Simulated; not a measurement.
# LuN, PBE: a self-consistent calculation at fixed positions

Program: an electronic-structure code (development build), plane waves with its own PAW datasets. The cell is a known structure type with other elements put in, at an estimated volume. It was generated, and needn't be a real material.

## Input

Lengths are in Å, energies in eV and positions fractional. Keys for the starting density, mixing and convergence are left out.

```yaml
crystal:
  lattice:
    - [0.0, 2.374814, 2.374814]
    - [2.374814, 0.0, 2.374814]
    - [2.374814, 2.374814, 0.0]
  atoms:
    - { symbol: Lu, position: [0.0, 0.0, 0.0] }
    - { symbol: "N", position: [0.5, 0.5, 0.5] }
kpoints:
  mp_grid: { grid: [7, 7, 7], shift: [0.0, 0.0, 0.0] }
magnetization:
  spin_polarized: false
scf:
  occupations: { method: gaussian, width: 0.1592 }
  lower_state_search: "off"
hamiltonian:
  pseudopotentials: { kind: paw }
  xc: pbe
basis:
  ecutwfc: 420
```

## Result

- Free energy: -15119.9451 eV per cell, -7559.9726 eV per atom (its zero depends on the PAW datasets)
- Energy extrapolated to zero smearing: -15119.9440 eV per cell
- Valence electrons: 30
- k-points at the start of the run: 20
- Spin: not polarised

Electrons near each atom are the smooth valence density's integral over a sphere (radii in Å: Lu 1.40, N 1.02). The spheres may overlap, only waves up to 11 Å⁻¹ are summed, and the values aren't ionic charges.

| Atom | Electrons |
|---|---|
| Lu 1 | 23.15 |
| N 2 | 4.89 |

Long-wave Fourier components of the smooth valence density, as its integral over the cell times exp(-iG·r), in electrons:

| h k l | d, Å | Re | Im |
|---|---|---|---|
| 0 0 1 | 2.742 | 13.1 | 0.00 |
| 0 1 0 | 2.742 | 13.1 | 0.00 |
| 1 0 0 | 2.742 | 13.1 | 0.00 |
| 1 1 1 | 2.742 | 13.1 | 0.00 |
| 0 1 1 | 2.375 | 17.4 | 0.00 |
| 1 0 1 | 2.375 | 17.4 | 0.00 |
| 1 1 0 | 2.375 | 17.4 | 0.00 |
| 1 2 1 | 1.679 | 11.5 | 0.00 |
| 2 1 1 | 1.679 | 11.5 | 0.00 |
| 0 1 -1 | 1.679 | 11.5 | 0.00 |
| 1 0 -1 | 1.679 | 11.5 | 0.00 |
| 1 1 2 | 1.679 | 11.5 | 0.00 |
| 1 -1 0 | 1.679 | 11.5 | 0.00 |
| 0 1 2 | 1.432 | 7.05 | 0.00 |

This state isn't known to be the ground state.
